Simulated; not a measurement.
# Pb2PtTeO6, r2SCAN: a self-consistent calculation at fixed positions

Program: an electronic-structure code (development build), plane waves with its own PAW datasets. The cell is a known structure type with other elements put in, then strained and with its atoms displaced. It was generated, and needn't be a real material.

## Input

Lengths are in Å, energies in eV and positions fractional. Keys for the starting density, mixing and convergence are left out.

```yaml
crystal:
  lattice:
    - [-2.783575, 2.979319, 4.152164]
    - [2.685937, -2.804037, 3.959122]
    - [2.789891, 2.810353, -4.028183]
  atoms:
    - { symbol: Pb, position: [0.258035, 0.744127, 0.508609] }
    - { symbol: Pb, position: [0.797409, 0.298347, 0.596323] }
    - { symbol: Pt, position: [0.984656, 0.020237, 0.001123] }
    - { symbol: Te, position: [0.50328, 0.473347, 0.010519] }
    - { symbol: O, position: [0.267102, 0.326688, 0.52354] }
    - { symbol: O, position: [0.26239, 0.708433, 0.001399] }
    - { symbol: O, position: [0.696254, 0.755576, 0.448743] }
    - { symbol: O, position: [0.781378, 0.222393, 0.043818] }
    - { symbol: O, position: [0.234093, 0.268587, 0.98566] }
    - { symbol: O, position: [0.747175, 0.741804, 0.017531] }
kpoints:
  mp_grid: { grid: [4, 4, 5], shift: [0.5, 0.5, 0.5] }
magnetization:
  spin_polarized: false
scf:
  occupations: { method: fermi_dirac, width: 0.0191 }
  lower_state_search: "off"
hamiltonian:
  pseudopotentials: { kind: paw }
  xc: r2scan
basis:
  ecutwfc: 500
```

## Result

- Free energy: -46773.3559 eV per cell, -4677.3356 eV per atom (its zero depends on the PAW datasets)
- Energy extrapolated to zero smearing: -46773.3557 eV per cell
- Valence electrons: 98
- k-points at the start of the run: 40
- Spin: not polarised

Electrons near each atom are the smooth valence density's integral over a sphere (radii in Å: Pb 1.40, Pt 1.40, Te 1.40, O 0.95). The spheres may overlap, only waves up to 11 Å⁻¹ are summed, and the values aren't ionic charges.

| Atom | Electrons |
|---|---|
| Pb 1 | 11.81 |
| Pb 2 | 11.82 |
| Pt 3 | 17.88 |
| Te 4 | 15.44 |
| O 5 | 5.72 |
| O 6 | 5.79 |
| O 7 | 5.88 |
| O 8 | 6.09 |
| O 9 | 5.84 |
| O 10 | 5.69 |

Long-wave Fourier components of the smooth valence density, as its integral over the cell times exp(-iG·r), in electrons:

| h k l | d, Å | Re | Im |
|---|---|---|---|
| 1 0 0 | 4.808 | 3.21 | 0.81 |
| 0 1 -1 | 4.616 | -1.07 | -4.32 |
| 1 0 -1 | 4.589 | 3.46 | 1.31 |
| 0 1 0 | 4.485 | -4.89 | -2.68 |
| 1 1 -1 | 4.052 | 15.0 | 1.25 |
| 0 0 1 | 3.983 | 17.5 | 2.60 |
| 1 -1 0 | 3.970 | 15.1 | 9.70 |
| 2 0 -1 | 2.906 | 24.5 | 3.25 |
| 1 -1 1 | 2.893 | 25.0 | -4.00 |
| 1 1 0 | 2.857 | 24.0 | -1.49 |
| 1 1 -2 | 2.824 | 22.6 | 12.2 |
| 0 2 -1 | 2.771 | 22.6 | -7.19 |
| 1 -1 -1 | 2.737 | 22.5 | 5.09 |
| 2 1 -1 | 2.489 | -2.62 | -0.06 |

This state isn't known to be the ground state.
